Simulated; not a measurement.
# O6Ba2YOs, r2SCAN: a self-consistent calculation at fixed positions

Program: an electronic-structure code (development build), plane waves with its own PAW datasets. The cell is a known structure type with other elements put in, at an estimated volume. It was generated, and needn't be a real material.

## Input

Lengths are in Å, energies in eV and positions fractional. Keys for the starting density, mixing and convergence are left out.

```yaml
crystal:
  lattice:
    - [0.0, 4.186252, 4.186252]
    - [4.186252, 0.0, 4.186252]
    - [4.186252, 4.186252, 0.0]
  atoms:
    - { symbol: O, position: [0.7343, 0.2657, 0.2657] }
    - { symbol: O, position: [0.2657, 0.7343, 0.2657] }
    - { symbol: O, position: [0.2657, 0.7343, 0.7343] }
    - { symbol: O, position: [0.7343, 0.2657, 0.7343] }
    - { symbol: O, position: [0.2657, 0.2657, 0.7343] }
    - { symbol: O, position: [0.7343, 0.7343, 0.2657] }
    - { symbol: Ba, position: [0.25, 0.25, 0.25] }
    - { symbol: Ba, position: [0.75, 0.75, 0.75] }
    - { symbol: "Y", position: [0.0, 0.0, 0.0] }
    - { symbol: Os, position: [0.5, 0.5, 0.5] }
kpoints:
  mp_grid: { grid: [4, 4, 4], shift: [0.0, 0.0, 0.0] }
magnetization:
  spin_polarized: false
scf:
  occupations: { method: fermi_dirac }
  lower_state_search: "off"
hamiltonian:
  pseudopotentials: { kind: paw }
  xc: r2scan
basis:
  ecutwfc: 500
```

## Result

- Free energy: -30609.2544 eV per cell, -3060.9254 eV per atom (its zero depends on the PAW datasets)
- Energy extrapolated to zero smearing: -30609.1431 eV per cell
- Valence electrons: 83
- k-points at the start of the run: 8
- Spin: not polarised

Electrons near each atom are the smooth valence density's integral over a sphere (radii in Å: O 0.95, Ba 1.40, Y 1.40, Os 1.40). The spheres may overlap, only waves up to 11 Å⁻¹ are summed, and the values aren't ionic charges.

| Atom | Electrons |
|---|---|
| O 1 | 5.74 |
| O 2 | 5.74 |
| O 3 | 5.74 |
| O 4 | 5.74 |
| O 5 | 5.74 |
| O 6 | 5.74 |
| Ba 7 | 7.36 |
| Ba 8 | 7.36 |
| Y 9 | 9.17 |
| Os 10 | 15.53 |

Long-wave Fourier components of the smooth valence density, as its integral over the cell times exp(-iG·r), in electrons:

| h k l | d, Å | Re | Im |
|---|---|---|---|
| 0 0 1 | 4.834 | -7.74 | 0.00 |
| 0 1 0 | 4.834 | -7.74 | 0.00 |
| 1 0 0 | 4.834 | -7.74 | 0.00 |
| 1 1 1 | 4.834 | -7.74 | 0.00 |
| 0 1 1 | 4.186 | 18.4 | 0.00 |
| 1 0 1 | 4.186 | 18.4 | 0.00 |
| 1 1 0 | 4.186 | 18.4 | 0.00 |
| 0 1 -1 | 2.960 | 11.9 | 0.00 |
| 1 0 -1 | 2.960 | 11.9 | 0.00 |
| 1 1 2 | 2.960 | 11.9 | 0.00 |
| 1 2 1 | 2.960 | 11.9 | 0.00 |
| 1 -1 0 | 2.960 | 11.9 | 0.00 |
| 2 1 1 | 2.960 | 11.9 | 0.00 |
| 0 1 2 | 2.524 | -2.31 | 0.00 |

This state isn't known to be the ground state.
